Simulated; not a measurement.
# Mg2Cr4O8, PBE +U: a self-consistent calculation at fixed positions

Program: an electronic-structure code (development build), plane waves with its own PAW datasets. The cell is strained, with displaced atoms. It was generated, and needn't be a real material.

## Input

Lengths are in Å, energies in eV and positions fractional. Keys for the starting density, mixing and convergence are left out.

```yaml
crystal:
  lattice:
    - [0.01091, 4.087195, 4.20565]
    - [4.206294, -0.007364, 4.223925]
    - [4.165963, 4.065138, 0.032967]
  atoms:
    - { symbol: Mg, position: [0.151928, 0.11001, 0.140717] }
    - { symbol: Mg, position: [0.866246, 0.884188, 0.868403] }
    - { symbol: Cr, position: [0.46982, 0.490538, 0.519614], spin: 3.0 }
    - { symbol: Cr, position: [0.025438, 0.505686, 0.453008], spin: 3.0 }
    - { symbol: Cr, position: [0.525091, 0.462455, 0.028755], spin: 3.0 }
    - { symbol: Cr, position: [0.518661, 0.970839, 0.542726], spin: 3.0 }
    - { symbol: O, position: [0.308579, 0.259587, 0.275078] }
    - { symbol: O, position: [0.289274, 0.712581, 0.744464] }
    - { symbol: O, position: [0.303493, 0.243331, 0.709613] }
    - { symbol: O, position: [0.74157, 0.300345, 0.739975] }
    - { symbol: O, position: [0.730458, 0.242187, 0.249743] }
    - { symbol: O, position: [0.729276, 0.745865, 0.767261] }
    - { symbol: O, position: [0.237565, 0.727077, 0.261024] }
    - { symbol: O, position: [0.729596, 0.728826, 0.312111] }
kpoints:
  mp_grid: { grid: [4, 4, 4], shift: [0.0, 0.5, 0.5] }
magnetization:
  spin_polarized: true
scf:
  occupations: { method: fermi_dirac }
hamiltonian:
  pseudopotentials: { kind: paw }
  xc: pbe
  hubbard: { projectors: atomic, sites: [{ species: Cr, l: d, u_eff: 1.9 }] }
basis:
  ecutwfc: 420
```

## Result

- Free energy: -21899.8983 eV per cell, -1564.2785 eV per atom (its zero depends on the PAW datasets)
- Energy extrapolated to zero smearing: -21899.8982 eV per cell
- Valence electrons: 124
- k-points at the start of the run: 32
- Spin: collinear
- Total spin moment of the cell: about 0.0 μB

Electrons near each atom are the smooth valence density's integral over a sphere (radii in Å: Mg 1.40, Cr 1.40, O 0.95). The spheres may overlap, only waves up to 11 Å⁻¹ are summed, and the values aren't ionic charges. The spin moments are the program's own, from other spheres that don't overlap.

| Atom | Electrons | Spin moment, μB |
|---|---|---|
| Mg 1 | 9.61 | 0.00 |
| Mg 2 | 9.83 | 0.00 |
| Cr 3 | 14.49 | -2.11 |
| Cr 4 | 14.52 | 2.19 |
| Cr 5 | 14.94 | 2.07 |
| Cr 6 | 14.65 | -2.14 |
| O 7 | 5.91 | 0.02 |
| O 8 | 5.76 | 0.01 |
| O 9 | 5.88 | -0.03 |
| O 10 | 5.77 | 0.01 |
| O 11 | 5.83 | 0.04 |
| O 12 | 5.85 | -0.04 |
| O 13 | 5.84 | 0.03 |
| O 14 | 5.79 | 0.01 |

Long-wave Fourier components of the smooth valence density, as its integral over the cell times exp(-iG·r), in electrons:

| h k l | d, Å | Re | Im |
|---|---|---|---|
| 0 1 0 | 4.819 | -14.8 | -0.51 |
| 1 1 1 | 4.808 | 16.4 | -3.87 |
| 1 0 0 | 4.792 | -19.5 | -0.64 |
| 0 0 1 | 4.758 | -15.9 | -0.91 |
| 1 1 0 | 4.198 | -0.12 | 7.22 |
| 0 1 1 | 4.180 | -0.47 | 1.65 |
| 1 0 1 | 4.080 | -2.56 | -1.33 |
| 1 2 1 | 2.981 | -15.5 | -5.14 |
| 1 0 -1 | 2.944 | 15.7 | 9.40 |
| 2 1 1 | 2.931 | -15.0 | 7.96 |
| 1 -1 0 | 2.930 | 13.7 | -1.63 |
| 0 1 -1 | 2.921 | 15.8 | -6.84 |
| 1 1 2 | 2.909 | -14.1 | -5.98 |
| 2 2 1 | 2.533 | -21.6 | 1.21 |

This state isn't known to be the ground state.
